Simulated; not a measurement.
# Na2HgO2, a composed functional: a self-consistent calculation at fixed positions

Program: an electronic-structure code (development build), plane waves with its own PAW datasets. The cell is a known structure type with other elements put in, then strained and with its atoms displaced. It was generated, and needn't be a real material.

## Input

Lengths are in Å, energies in eV and positions fractional. Keys for the starting density, mixing and convergence are left out.

```yaml
crystal:
  lattice:
    - [0.00101, 3.525502, -0.002144]
    - [3.522724, 0.00101, 0.0002]
    - [1.761513, 1.767044, -6.219695]
  atoms:
    - { symbol: Na, position: [0.308334, 0.331994, 0.350564] }
    - { symbol: Na, position: [0.677954, 0.647753, 0.697977] }
    - { symbol: Hg, position: [0.985302, 0.994581, 0.993069] }
    - { symbol: O, position: [0.149389, 0.146158, 0.718287] }
    - { symbol: O, position: [0.889306, 0.819693, 0.289534] }
kpoints:
  mp_grid: { grid: [3, 3, 2], shift: [0, 0, 0] }
magnetization:
  spin_polarized: false
scf:
  occupations: { method: methfessel_paxton, width: 0.0355 }
hamiltonian:
  pseudopotentials: { kind: paw }
  xc:
    exchange: hjs_pbesol
    correlation: pbesol
    exx: { coeff: 0.209, omega: 0.258 }
basis:
  ecutwfc: 420
```

## Result

The hybrid ran on the mesh above. Its free energy and density were then corrected to a 5×5×3 mesh, by adding the change that a PBEsol run showed between the two meshes.

- Free energy: -17782.6132 eV per cell, -3556.5226 eV per atom (its zero depends on the PAW datasets)
- Valence electrons: 50
- k-points at the start of the run: 10
- Spin: not polarised

Electrons near each atom are the smooth valence density's integral over a sphere (radii in Å: Na 1.40, Hg 1.40, O 0.95). The spheres may overlap, only waves up to 11 Å⁻¹ are summed, and the values aren't ionic charges.

| Atom | Electrons |
|---|---|
| Na 1 | 8.38 |
| Na 2 | 8.34 |
| Hg 3 | 19.68 |
| O 4 | 5.89 |
| O 5 | 5.71 |

Long-wave Fourier components of the smooth valence density, as the integral over the cell of the density times exp(-iG·r), in electrons:

| h k l | d, Å | Re | Im |
|---|---|---|---|
| 0 0 1 | 6.219 | 7.49 | 1.90 |
| 1 0 1 | 3.393 | 10.2 | 2.03 |
| 1 0 0 | 3.391 | 14.7 | 0.21 |
| 0 1 0 | 3.389 | 11.0 | 0.52 |
| 0 1 1 | 3.389 | 13.8 | 2.26 |
| 0 0 2 | 3.109 | -3.14 | 3.88 |
| 1 0 2 | 2.687 | 15.4 | 0.15 |
| 0 1 -1 | 2.685 | 15.7 | 1.56 |
| 0 1 2 | 2.684 | 16.5 | -2.09 |
| 1 0 -1 | 2.684 | 16.5 | 3.74 |
| 1 1 1 | 2.493 | 30.1 | 0.91 |
| 1 -1 0 | 2.491 | 29.7 | -1.34 |
| 1 1 2 | 2.314 | 3.74 | 2.97 |
| 1 -1 1 | 2.313 | 2.95 | 2.37 |

This state isn't known to be the ground state.
